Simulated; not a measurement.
# B4COCl6, a composed functional: a self-consistent calculation at fixed positions

Program: an electronic-structure code (development build), plane waves with its own PAW datasets. The cell matches entry 7111137 of the Crystallography Open Database, at 1.023 times its volume per atom.

## Input

Lengths are in Å, energies in eV and positions fractional. Keys for the starting density, mixing and convergence are left out.

```yaml
crystal:
  lattice:
    - [5.617386, 3.243201, 2.547895]
    - [-5.617386, 3.243201, 2.547895]
    - [0.0, -6.486403, 2.547895]
  atoms:
    - { symbol: B, position: [0.3011, 0.301, 0.3011] }
    - { symbol: B, position: [0.3183, 0.3183, 0.0671] }
    - { symbol: B, position: [0.0671, 0.3183, 0.3183] }
    - { symbol: B, position: [0.3183, 0.0671, 0.3183] }
    - { symbol: C, position: [0.5047, 0.5046, 0.5047] }
    - { symbol: O, position: [0.6484, 0.6483, 0.6484] }
    - { symbol: Cl, position: [0.11823, 0.11824, 0.79823] }
    - { symbol: Cl, position: [0.79823, 0.11823, 0.11824] }
    - { symbol: Cl, position: [0.11824, 0.79823, 0.11823] }
    - { symbol: Cl, position: [0.5373, 0.5373, 0.0806] }
    - { symbol: Cl, position: [0.0806, 0.5373, 0.5373] }
    - { symbol: Cl, position: [0.5373, 0.0806, 0.5373] }
kpoints:
  mp_grid: { grid: [3, 3, 3], shift: [0.0, 0.0, 0.0] }
magnetization:
  spin_polarized: false
scf:
  occupations: { method: fermi_dirac }
  lower_state_search: "off"
hamiltonian:
  pseudopotentials: { kind: paw }
  xc: { exchange: slater, correlation: lyp }
basis:
  ecutwfc: 420
```

## Result

- Free energy: -7535.6082 eV per cell, -627.9673 eV per atom (its zero depends on the PAW datasets)
- Energy extrapolated to zero smearing: -7535.6082 eV per cell
- Valence electrons: 64
- k-points at the start of the run: 10
- Spin: not polarised

Electrons near each atom are the smooth valence density's integral over a sphere (radii in Å: B 1.15, C 1.06, O 0.95, Cl 1.28). The spheres may overlap, only waves up to 11 Å⁻¹ are summed, and the values aren't ionic charges.

| Atom | Electrons |
|---|---|
| B 1 | 3.69 |
| B 2 | 3.26 |
| B 3 | 3.26 |
| B 4 | 3.26 |
| C 5 | 5.15 |
| O 6 | 6.01 |
| Cl 7 | 6.27 |
| Cl 8 | 6.27 |
| Cl 9 | 6.27 |
| Cl 10 | 6.28 |
| Cl 11 | 6.28 |
| Cl 12 | 6.28 |

Long-wave Fourier components of the smooth valence density, as its integral over the cell times exp(-iG·r), in electrons:

| h k l | d, Å | Re | Im |
|---|---|---|---|
| 0 0 1 | 6.011 | -3.07 | -5.58 |
| 1 0 0 | 6.011 | -3.07 | -5.58 |
| 0 1 0 | 6.011 | -3.07 | -5.59 |
| 1 0 -1 | 5.617 | 8.93 | 0.00 |
| 0 1 -1 | 5.617 | 8.93 | 0.01 |
| 1 -1 0 | 5.617 | 8.93 | -0.01 |
| 1 -1 -1 | 4.104 | 7.01 | -4.26 |
| 1 1 -1 | 4.104 | 7.01 | 4.26 |
| 1 -1 1 | 4.104 | 7.01 | 4.27 |
| 1 0 1 | 3.557 | 1.54 | -0.60 |
| 0 1 1 | 3.557 | 1.54 | -0.60 |
| 1 1 0 | 3.557 | 1.54 | -0.60 |
| 1 0 -2 | 3.314 | -14.1 | -1.83 |
| 2 0 -1 | 3.314 | -14.1 | 1.83 |

This state isn't known to be the ground state.
